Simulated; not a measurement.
# KZn4P3, r2SCAN: a self-consistent calculation at fixed positions

Program: an electronic-structure code (development build), plane waves with its own PAW datasets. The cell is disordered. It was generated, and needn't be a real material. It carries a charge of -2 e.

## Input

Lengths are in Å, energies in eV and positions fractional. Keys for the starting density, mixing and convergence are left out.

```yaml
crystal:
  lattice:
    - [5.834446, -0.497554, 0.81593]
    - [-0.206547, 5.566094, -0.148097]
    - [-2.079159, -0.324675, 5.43899]
  atoms:
    - { symbol: K, position: [0.535135, 0.364879, 0.113781] }
    - { symbol: Zn, position: [0.173545, 0.263721, 0.546539] }
    - { symbol: Zn, position: [0.934231, 0.065412, 0.948569] }
    - { symbol: Zn, position: [0.270578, 0.837182, 0.223815] }
    - { symbol: Zn, position: [0.785178, 0.916427, 0.365769] }
    - { symbol: P, position: [0.68637, 0.585577, 0.661943] }
    - { symbol: P, position: [0.506594, 0.982313, 0.665637] }
    - { symbol: P, position: [0.121868, 0.718454, 0.677975] }
kpoints:
  mp_grid: { grid: [3, 3, 3], shift: [0.5, 0.5, 0.5] }
magnetization:
  spin_polarized: false
scf:
  occupations: { method: fermi_dirac }
  lower_state_search: "off"
hamiltonian:
  pseudopotentials: { kind: paw }
  xc: r2scan
total_charge: -2
basis:
  ecutwfc: 500
```

## Result

- Free energy: -17107.6405 eV per cell, -2138.4551 eV per atom (its zero depends on the PAW datasets)
- Energy extrapolated to zero smearing: -17107.5869 eV per cell
- Valence electrons: 74
- k-points at the start of the run: 14
- Spin: not polarised

Electrons near each atom are the smooth valence density's integral over a sphere (radii in Å: K 1.40, Zn 1.40, P 1.39). The spheres may overlap, only waves up to 11 Å⁻¹ are summed, and the values aren't ionic charges.

| Atom | Electrons |
|---|---|
| K 1 | 7.93 |
| Zn 2 | 11.10 |
| Zn 3 | 11.10 |
| Zn 4 | 11.10 |
| Zn 5 | 11.18 |
| P 6 | 4.39 |
| P 7 | 4.49 |
| P 8 | 4.33 |

Long-wave Fourier components of the smooth valence density, as the integral over the cell of the density times exp(-iG·r), in electrons:

| h k l | d, Å | Re | Im |
|---|---|---|---|
| 1 0 0 | 5.710 | 5.99 | -2.68 |
| 0 0 1 | 5.664 | -5.45 | -6.93 |
| 0 1 0 | 5.502 | 18.5 | 0.12 |
| 1 0 -1 | 4.580 | -0.09 | -1.73 |
| 1 -1 0 | 4.279 | 12.7 | 7.08 |
| 0 1 -1 | 4.154 | -7.22 | 4.21 |
| 0 1 1 | 3.768 | 10.3 | -7.76 |
| 1 1 0 | 3.707 | 8.48 | 2.32 |
| 1 0 1 | 3.627 | -1.66 | 10.2 |
| 1 -1 -1 | 3.584 | -0.64 | -9.83 |
| 1 1 -1 | 3.460 | 19.4 | 8.16 |
| 1 -1 1 | 3.267 | -7.20 | -1.91 |
| 2 0 0 | 2.855 | -9.51 | -0.19 |
| 1 1 1 | 2.836 | 24.7 | -7.95 |

This state isn't known to be the ground state.
